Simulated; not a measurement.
# La2Li2Mg4, PBE: a self-consistent calculation at fixed positions

Program: an electronic-structure code (development build), plane waves with its own PAW datasets. The cell is a known structure type with other elements put in, at an estimated volume. It was generated, and needn't be a real material.

## Input

Lengths are in Å, energies in eV and positions fractional. Keys for the starting density, mixing and convergence are left out.

```yaml
crystal:
  lattice:
    - [4.247113, 0.0, 0.0]
    - [2.123556, -5.176502, 0.0]
    - [0.0, 0.0, -8.400573]
  atoms:
    - { symbol: La, position: [0.44029, 0.11942, 0.75] }
    - { symbol: La, position: [0.55971, 0.88058, 0.25] }
    - { symbol: Li, position: [0.72661, 0.54678, 0.75] }
    - { symbol: Li, position: [0.27339, 0.45322, 0.25] }
    - { symbol: Mg, position: [0.1543, 0.6914, 0.9448] }
    - { symbol: Mg, position: [0.8457, 0.3086, 0.4448] }
    - { symbol: Mg, position: [0.8457, 0.3086, 0.0552] }
    - { symbol: Mg, position: [0.1543, 0.6914, 0.5552] }
kpoints:
  mp_grid: { grid: [5, 4, 2], shift: [0.5, 0.0, 0.0] }
magnetization:
  spin_polarized: false
scf:
  occupations: { method: gaussian, width: 0.0934 }
  lower_state_search: "off"
hamiltonian:
  pseudopotentials: { kind: paw }
  xc: pbe
basis:
  ecutwfc: 420
```

## Result

- Free energy: -20604.5710 eV per cell, -2575.5714 eV per atom (its zero depends on the PAW datasets)
- Energy extrapolated to zero smearing: -20604.5569 eV per cell
- Valence electrons: 68
- k-points at the start of the run: 22
- Spin: not polarised

Electrons near each atom are the smooth valence density's integral over a sphere (radii in Å: La 1.40, Li 1.40, Mg 1.40). The spheres may overlap, only waves up to 11 Å⁻¹ are summed, and the values aren't ionic charges.

| Atom | Electrons |
|---|---|
| La 1 | 8.21 |
| La 2 | 8.21 |
| Li 3 | 2.91 |
| Li 4 | 2.91 |
| Mg 5 | 8.98 |
| Mg 6 | 8.98 |
| Mg 7 | 8.98 |
| Mg 8 | 8.98 |

Long-wave Fourier components of the smooth valence density, as its integral over the cell times exp(-iG·r), in electrons:

| h k l | d, Å | Re | Im |
|---|---|---|---|
| 0 1 0 | 5.176 | -6.21 | 0.00 |
| 0 1 1 | 4.407 | -2.86 | 0.00 |
| 0 1 -1 | 4.407 | 2.86 | 0.00 |
| 0 0 2 | 4.200 | 8.07 | 0.00 |
| 1 0 0 | 3.929 | 6.62 | 0.00 |
| 1 1 0 | 3.929 | 6.61 | 0.00 |
| 1 0 1 | 3.559 | 8.26 | 0.00 |
| 1 0 -1 | 3.559 | -8.26 | 0.00 |
| 1 1 1 | 3.559 | -8.26 | 0.00 |
| 1 1 -1 | 3.559 | 8.26 | 0.00 |
| 0 1 2 | 3.262 | -11.0 | 0.00 |
| 0 1 -2 | 3.262 | -11.0 | 0.00 |
| 1 0 2 | 2.869 | 19.3 | 0.00 |
| 1 0 -2 | 2.869 | 19.3 | 0.00 |

This state isn't known to be the ground state.
